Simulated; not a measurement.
# Sc2Si2Sm2, PBE: a self-consistent calculation at fixed positions

Program: an electronic-structure code (development build), plane waves with its own PAW datasets. The cell is strained, with displaced atoms. It was generated, and needn't be a real material.

## Input

Lengths are in Å, energies in eV and positions fractional. Keys for the starting density, mixing and convergence are left out.

```yaml
crystal:
  lattice:
    - [-0.11628, 4.221795, -0.034659]
    - [4.246167, -0.11628, 0.035158]
    - [2.00066, 2.116129, -7.676578]
  atoms:
    - { symbol: Sc, position: [0.501264, 0.961016, 0.002149] }
    - { symbol: Sc, position: [0.039669, 0.500654, 0.024993] }
    - { symbol: Si, position: [0.15682, 0.159149, 0.763974] }
    - { symbol: Si, position: [0.946312, 0.944167, 0.219998] }
    - { symbol: Sm, position: [0.340901, 0.307605, 0.335361], spin: 2.14 }
    - { symbol: Sm, position: [0.692534, 0.691462, 0.661343], spin: 2.14 }
kpoints:
  mp_grid: { grid: [5, 5, 3], shift: [0.5, 0.0, 0.5] }
magnetization:
  spin_polarized: true
scf:
  occupations: { method: fermi_dirac }
  lower_state_search: "off"
hamiltonian:
  pseudopotentials: { kind: paw }
  xc: pbe
basis:
  ecutwfc: 420
```

## Result

- Free energy: -22034.4053 eV per cell, -3672.4009 eV per atom (its zero depends on the PAW datasets)
- Valence electrons: 62
- Spin: collinear
- Total spin moment of the cell: about 12.2 μB

Electrons near each atom are the smooth valence density's integral over a sphere (radii in Å: Sc 1.40, Si 1.40, Sm 1.40). The spheres may overlap, only waves up to 11 Å⁻¹ are summed, and the values aren't ionic charges. The spin moments are the program's own, from other spheres that don't overlap.

| Atom | Electrons | Spin moment, μB |
|---|---|---|
| Sc 1 | 9.78 | 0.09 |
| Sc 2 | 9.82 | 0.09 |
| Si 3 | 3.34 | -0.07 |
| Si 4 | 3.59 | -0.05 |
| Sm 5 | 13.83 | 5.52 |
| Sm 6 | 13.75 | 5.56 |

Long-wave Fourier components of the smooth valence density, as its integral over the cell times exp(-iG·r), in electrons:

| h k l | d, Å | Re | Im |
|---|---|---|---|
| 0 0 1 | 7.675 | 5.87 | -1.79 |
| 0 1 0 | 4.105 | -5.03 | 0.75 |
| 1 0 1 | 4.082 | -9.48 | -2.72 |
| 0 1 1 | 4.071 | -10.8 | 2.01 |
| 1 0 0 | 4.050 | -7.01 | -1.97 |
| 0 0 2 | 3.838 | 1.16 | -3.20 |
| 0 1 -1 | 3.291 | 17.1 | 1.12 |
| 1 0 2 | 3.280 | 16.1 | -4.61 |
| 0 1 2 | 3.240 | 17.1 | 4.35 |
| 1 0 -1 | 3.229 | 17.2 | -2.26 |
| 1 -1 0 | 3.075 | 7.65 | 1.24 |
| 1 1 1 | 2.912 | 6.55 | -1.64 |
| 1 -1 1 | 2.878 | -21.3 | 4.91 |
| 1 -1 -1 | 2.832 | -18.6 | 2.79 |

This state isn't known to be the ground state. An open f shell has many self-consistent states, and a run often ends in a higher one.
